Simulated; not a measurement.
# Te4Ho4, a composed functional: a self-consistent calculation at fixed positions

Program: an electronic-structure code (development build), plane waves with its own PAW datasets. The cell is strained, with displaced atoms. It was generated, and needn't be a real material.

## Input

Lengths are in Å, energies in eV and positions fractional. Keys for the starting density, mixing and convergence are left out.

```yaml
crystal:
  lattice:
    - [-2.922527, 2.938053, 5.992463]
    - [2.968711, -2.999637, 6.046346]
    - [2.926923, 2.950149, -0.00385]
  atoms:
    - { symbol: Te, position: [0.252243, 0.250695, 0.996243] }
    - { symbol: Te, position: [0.260963, 0.741776, 0.534492] }
    - { symbol: Te, position: [0.737598, 0.262639, 0.495714] }
    - { symbol: Te, position: [0.753826, 0.74335, 0.980395] }
    - { symbol: Ho, position: [0.997633, 0.992706, 0.01622] }
    - { symbol: Ho, position: [0.012124, 0.488804, 0.522876] }
    - { symbol: Ho, position: [0.489713, 0.988815, 0.50569] }
    - { symbol: Ho, position: [0.467285, 0.507635, 0.999428] }
kpoints:
  mp_grid: { grid: [3, 3, 4], shift: [0.5, 0.0, 0.5] }
magnetization:
  spin_polarized: false
scf:
  occupations: { method: fermi_dirac }
  lower_state_search: "off"
hamiltonian:
  pseudopotentials: { kind: paw }
  xc:
    exchange: { pbe: { weight: 1.0, kappa: 0.877, mu: 0.177 } }
    correlation: pbe
basis:
  ecutwfc: 420
```

## Result

- Free energy: -72838.7504 eV per cell, -9104.8438 eV per atom (its zero depends on the PAW datasets)
- Energy extrapolated to zero smearing: -72837.4287 eV per cell
- Valence electrons: 148
- k-points at the start of the run: 18
- Spin: not polarised

Electrons near each atom are the smooth valence density's integral over a sphere (radii in Å: Te 1.40, Ho 1.40). The spheres may overlap, only waves up to 11 Å⁻¹ are summed, and the values aren't ionic charges.

| Atom | Electrons |
|---|---|
| Te 1 | 14.41 |
| Te 2 | 14.45 |
| Te 3 | 14.32 |
| Te 4 | 14.35 |
| Ho 5 | 19.04 |
| Ho 6 | 19.11 |
| Ho 7 | 19.09 |
| Ho 8 | 19.18 |

Long-wave Fourier components of the smooth valence density, as its integral over the cell times exp(-iG·r), in electrons:

| h k l | d, Å | Re | Im |
|---|---|---|---|
| 0 1 0 | 6.910 | -2.55 | 1.79 |
| 1 0 0 | 6.828 | -1.58 | -6.25 |
| 1 1 0 | 6.019 | -0.09 | 1.40 |
| 1 -1 0 | 4.182 | -0.15 | 4.76 |
| 0 0 1 | 4.156 | 0.29 | 5.33 |
| 1 2 0 | 3.636 | -0.08 | -2.15 |
| 2 1 0 | 3.600 | -0.81 | 0.00 |
| 0 1 -1 | 3.573 | 4.20 | 4.95 |
| 1 0 1 | 3.558 | 3.84 | -1.16 |
| 0 1 1 | 3.550 | -2.84 | -1.82 |
| 1 0 -1 | 3.541 | 0.27 | -0.99 |
| 0 2 0 | 3.455 | 16.9 | 3.91 |
| 1 1 -1 | 3.423 | 16.7 | 9.00 |
| 1 1 1 | 3.417 | 17.0 | 1.67 |

This state isn't known to be the ground state.
